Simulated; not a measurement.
# IBiNiO4, PBEsol +U with spin-orbit coupling: a self-consistent calculation at fixed positions

Program: an electronic-structure code (development build), plane waves with its own PAW datasets. The cell is a crystal's, with a point defect. It was generated, and needn't be a real material.

## Input

Lengths are in Å, energies in eV and positions fractional. Keys for the starting density, mixing and convergence are left out.

```yaml
crystal:
  lattice:
    - [3.809305, -0.064862, 0.002079]
    - [-0.064862, 3.800799, 0.013105]
    - [0.0051, 0.032141, 9.275436]
  atoms:
    - { symbol: I, position: [0.001515, 0.992616, 0.501435] }
    - { symbol: Bi, position: [0.502771, 0.497008, 0.731286] }
    - { symbol: Ni, position: [0.995872, 0.002369, 0.999815], spin: 2, spin_axis: [0.00055, 0.00347, 0.99999] }
    - { symbol: O, position: [0.5047, 0.045444, 0.870911] }
    - { symbol: O, position: [0.017728, 0.496606, 0.865851] }
    - { symbol: O, position: [0.513776, 0.986823, 0.141911] }
    - { symbol: O, position: [0.984297, 0.479343, 0.123567] }
kpoints:
  mp_grid: { grid: [5, 5, 2], shift: [0.0, 0.5, 0.0] }
magnetization:
  noncollinear: true
  spin_orbit: true
scf:
  occupations: { method: cold, width: 0.2003 }
hamiltonian:
  pseudopotentials: { kind: paw_fr }
  xc: pbesol
  hubbard:
    projectors: all-electron-ortho-atomic
    sites: [{ species: Ni, l: d, u_eff: 5.18 }]
total_charge: 1
basis:
  ecutwfc: 420
```

## Result

- Free energy: -27758.9355 eV per cell, -3965.5622 eV per atom (its zero depends on the PAW datasets)
- Energy extrapolated to zero smearing: -27758.9350 eV per cell
- Valence electrons: 73
- k-points at the start of the run: 50
- Spin: spinor wavefunctions
- Total spin moment of the cell: about (-0.3, -1.3, -1.6) μB

Electrons near each atom are the smooth valence density's integral over a sphere (radii in Å: I 1.40, Bi 1.40, Ni 1.38, O 0.95). The spheres may overlap, only waves up to 11 Å⁻¹ are summed, and the values aren't ionic charges. The spin moments are the program's own, under a smooth weight round each atom that overlaps its neighbours', so an atom can show some of a neighbour's spin and they needn't add up to the total.

| Atom | Electrons | Spin moment (x, y, z), μB |
|---|---|---|
| I 1 | 14.82 | 0.00, -0.01, -0.02 |
| Bi 2 | 12.70 | 0.00, -0.01, -0.01 |
| Ni 3 | 16.91 | 0.25, 0.94, 1.23 |
| O 4 | 5.49 | -0.03, -0.13, -0.18 |
| O 5 | 5.46 | -0.05, -0.21, -0.28 |
| O 6 | 5.08 | -0.22, -0.88, -1.13 |
| O 7 | 5.12 | -0.21, -0.86, -1.07 |

Eigenvalues of the Hubbard occupation matrices (spin and orbital together):

- Ni 3 3d: 0.09 0.11 0.96 0.97 0.98 1.00 1.00 1.00 1.00 1.00

Long-wave Fourier components of the smooth valence density, as its integral over the cell times exp(-iG·r), in electrons:

| h k l | d, Å | Re | Im |
|---|---|---|---|
| 0 0 1 | 9.275 | 15.4 | 13.7 |
| 0 0 2 | 4.638 | 16.2 | -2.47 |
| 1 0 0 | 3.808 | 16.9 | 0.93 |
| 0 1 0 | 3.799 | 16.7 | -1.57 |
| 0 1 1 | 3.524 | 4.65 | -11.3 |
| 1 0 1 | 3.524 | 5.00 | -7.61 |
| 1 0 -1 | 3.521 | 3.46 | 9.17 |
| 0 1 -1 | 3.507 | 2.52 | 7.44 |
| 0 0 3 | 3.092 | -7.83 | -6.70 |
| 0 1 2 | 2.949 | 31.0 | 2.00 |
| 1 0 2 | 2.945 | 32.4 | 1.62 |
| 1 0 -2 | 2.941 | 30.0 | -1.43 |
| 0 1 -2 | 2.929 | 28.7 | -1.26 |
| 1 -1 0 | 2.736 | 13.2 | 0.05 |

This state isn't known to be the ground state.
